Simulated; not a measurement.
# Eu4P2Se8, PBE: a self-consistent calculation at fixed positions

Program: an electronic-structure code (development build), plane waves with its own PAW datasets. The cell is a known structure type with other elements put in, then strained and with its atoms displaced. It was generated, and needn't be a real material.

## Input

Lengths are in Å, energies in eV and positions fractional. Keys for the starting density, mixing and convergence are left out.

```yaml
crystal:
  lattice:
    - [-11.110879, 0.116288, -0.021382]
    - [0.063923, -5.52237, 3.228895]
    - [-0.050777, 5.608329, 3.366789]
  atoms:
    - { symbol: Eu, position: [0.478404, 0.59676, 0.55685] }
    - { symbol: Eu, position: [0.982828, 0.600689, 0.584605] }
    - { symbol: Eu, position: [0.485518, 0.075486, 0.07401] }
    - { symbol: Eu, position: [0.981855, 0.070495, 0.08916] }
    - { symbol: P, position: [0.265026, 0.399621, 0.834787] }
    - { symbol: P, position: [0.752007, 0.872376, 0.401049] }
    - { symbol: Se, position: [0.739265, 0.93523, 0.830469] }
    - { symbol: Se, position: [0.23941, 0.828052, 0.923452] }
    - { symbol: Se, position: [0.251852, 0.41571, 0.230704] }
    - { symbol: Se, position: [0.728527, 0.229247, 0.416581] }
    - { symbol: Se, position: [0.571834, 0.640537, 0.227444] }
    - { symbol: Se, position: [0.4355, 0.238562, 0.677388] }
    - { symbol: Se, position: [0.91558, 0.667842, 0.196759] }
    - { symbol: Se, position: [0.088674, 0.205214, 0.644106] }
kpoints:
  mp_grid: { grid: [2, 3, 3], shift: [0.0, 0.5, 0.5] }
magnetization:
  spin_polarized: false
scf:
  occupations: { method: fermi_dirac }
  lower_state_search: "off"
hamiltonian:
  pseudopotentials: { kind: paw }
  xc: pbe
basis:
  ecutwfc: 420
```

## Result

- Free energy: -80313.6054 eV per cell, -5736.6861 eV per atom (its zero depends on the PAW datasets)
- Energy extrapolated to zero smearing: -80311.8632 eV per cell
- Valence electrons: 206
- k-points at the start of the run: 10
- Spin: not polarised

Electrons near each atom are the smooth valence density's integral over a sphere (radii in Å: Eu 1.40, P 1.39, Se 1.40). The spheres may overlap, only waves up to 11 Å⁻¹ are summed, and the values aren't ionic charges.

| Atom | Electrons |
|---|---|
| Eu 1 | 14.90 |
| Eu 2 | 14.73 |
| Eu 3 | 14.72 |
| Eu 4 | 14.72 |
| P 5 | 4.57 |
| P 6 | 4.56 |
| Se 7 | 14.90 |
| Se 8 | 14.91 |
| Se 9 | 14.89 |
| Se 10 | 15.02 |
| Se 11 | 15.14 |
| Se 12 | 15.17 |
| Se 13 | 15.10 |
| Se 14 | 14.99 |

Long-wave Fourier components of the smooth valence density, as its integral over the cell times exp(-iG·r), in electrons:

| h k l | d, Å | Re | Im |
|---|---|---|---|
| 1 0 0 | 11.109 | -4.32 | 0.09 |
| 0 0 1 | 5.737 | -1.39 | -6.51 |
| 0 1 0 | 5.610 | 0.08 | -3.19 |
| 0 1 -1 | 5.563 | 29.6 | -2.52 |
| 2 0 0 | 5.554 | 22.5 | 4.60 |
| 1 0 1 | 5.112 | 18.1 | -12.3 |
| 1 0 -1 | 5.083 | -12.9 | -13.0 |
| 1 -1 0 | 5.037 | 18.4 | 10.3 |
| 1 -1 1 | 5.016 | -2.01 | -8.19 |
| 1 1 0 | 4.980 | -9.30 | 21.0 |
| 1 1 -1 | 4.933 | 1.04 | 5.82 |
| 2 0 1 | 4.005 | -10.4 | 3.32 |
| 2 0 -1 | 3.977 | -13.9 | 6.81 |
| 2 -1 0 | 3.975 | -6.10 | -7.91 |

This state isn't known to be the ground state.
